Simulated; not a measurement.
# O8Ta2Lu2, LDA: a self-consistent calculation at fixed positions

Program: an electronic-structure code (development build), plane waves with its own PAW datasets. The cell is strained, with displaced atoms. It was generated, and needn't be a real material.

## Input

Lengths are in Å, energies in eV and positions fractional. Keys for the starting density, mixing and convergence are left out.

```yaml
crystal:
  lattice:
    - [5.399089, 0.008212, -0.014584]
    - [0.0085, 5.453269, 0.009311]
    - [-0.566437, 0.0078, 5.01358]
  atoms:
    - { symbol: O, position: [0.102668, 0.078826, 0.281538] }
    - { symbol: O, position: [0.391789, 0.08367, 0.750206] }
    - { symbol: O, position: [0.906531, 0.911922, 0.753674] }
    - { symbol: O, position: [0.599562, 0.909723, 0.257296] }
    - { symbol: O, position: [0.507045, 0.436273, 0.253507] }
    - { symbol: O, position: [0.001693, 0.434381, 0.727884] }
    - { symbol: O, position: [0.491628, 0.56295, 0.714231] }
    - { symbol: O, position: [0.991094, 0.570677, 0.279445] }
    - { symbol: Ta, position: [0.257313, 0.307558, 0.016324] }
    - { symbol: Ta, position: [0.7449, 0.698489, 0.992501] }
    - { symbol: Lu, position: [0.249909, 0.756775, 0.486467] }
    - { symbol: Lu, position: [0.752347, 0.235036, 0.51695] }
kpoints:
  mp_grid: { grid: [4, 4, 4], shift: [0.0, 0.0, 0.5] }
magnetization:
  spin_polarized: false
scf:
  occupations: { method: cold, width: 0.1641 }
  lower_state_search: "off"
hamiltonian:
  pseudopotentials: { kind: paw }
  xc: lda
basis:
  ecutwfc: 420
```

## Result

- Free energy: -52807.6697 eV per cell, -4400.6391 eV per atom (its zero depends on the PAW datasets)
- Energy extrapolated to zero smearing: -52807.6697 eV per cell
- Valence electrons: 124
- k-points at the start of the run: 32
- Spin: not polarised

Electrons near each atom are the smooth valence density's integral over a sphere (radii in Å: O 0.95, Ta 1.40, Lu 1.40). The spheres may overlap, only waves up to 11 Å⁻¹ are summed, and the values aren't ionic charges.

| Atom | Electrons |
|---|---|
| O 1 | 5.64 |
| O 2 | 5.62 |
| O 3 | 5.67 |
| O 4 | 5.64 |
| O 5 | 5.84 |
| O 6 | 5.78 |
| O 7 | 5.79 |
| O 8 | 5.80 |
| Ta 9 | 11.58 |
| Ta 10 | 11.54 |
| Lu 11 | 23.53 |
| Lu 12 | 23.28 |

Long-wave Fourier components of the smooth valence density, as the integral over the cell of the density times exp(-iG·r), in electrons:

| h k l | d, Å | Re | Im |
|---|---|---|---|
| 0 1 0 | 5.453 | -4.78 | 0.84 |
| 1 0 0 | 5.363 | -0.17 | -0.33 |
| 0 0 1 | 5.012 | -27.5 | -0.04 |
| 1 0 -1 | 3.892 | 1.91 | 0.04 |
| 1 1 0 | 3.830 | 17.9 | 0.60 |
| 1 -1 0 | 3.817 | -16.6 | 0.51 |
| 0 1 1 | 3.696 | -3.04 | 0.19 |
| 0 1 -1 | 3.684 | -9.16 | -0.39 |
| 1 0 1 | 3.468 | -5.26 | 1.20 |
| 1 -1 -1 | 3.168 | 48.0 | -0.52 |
| 1 1 -1 | 3.168 | -47.1 | 0.15 |
| 1 1 1 | 2.933 | -45.6 | 1.44 |
| 1 -1 1 | 2.921 | 44.8 | -2.07 |
| 0 2 0 | 2.727 | -21.7 | -1.05 |

This state isn't known to be the ground state.
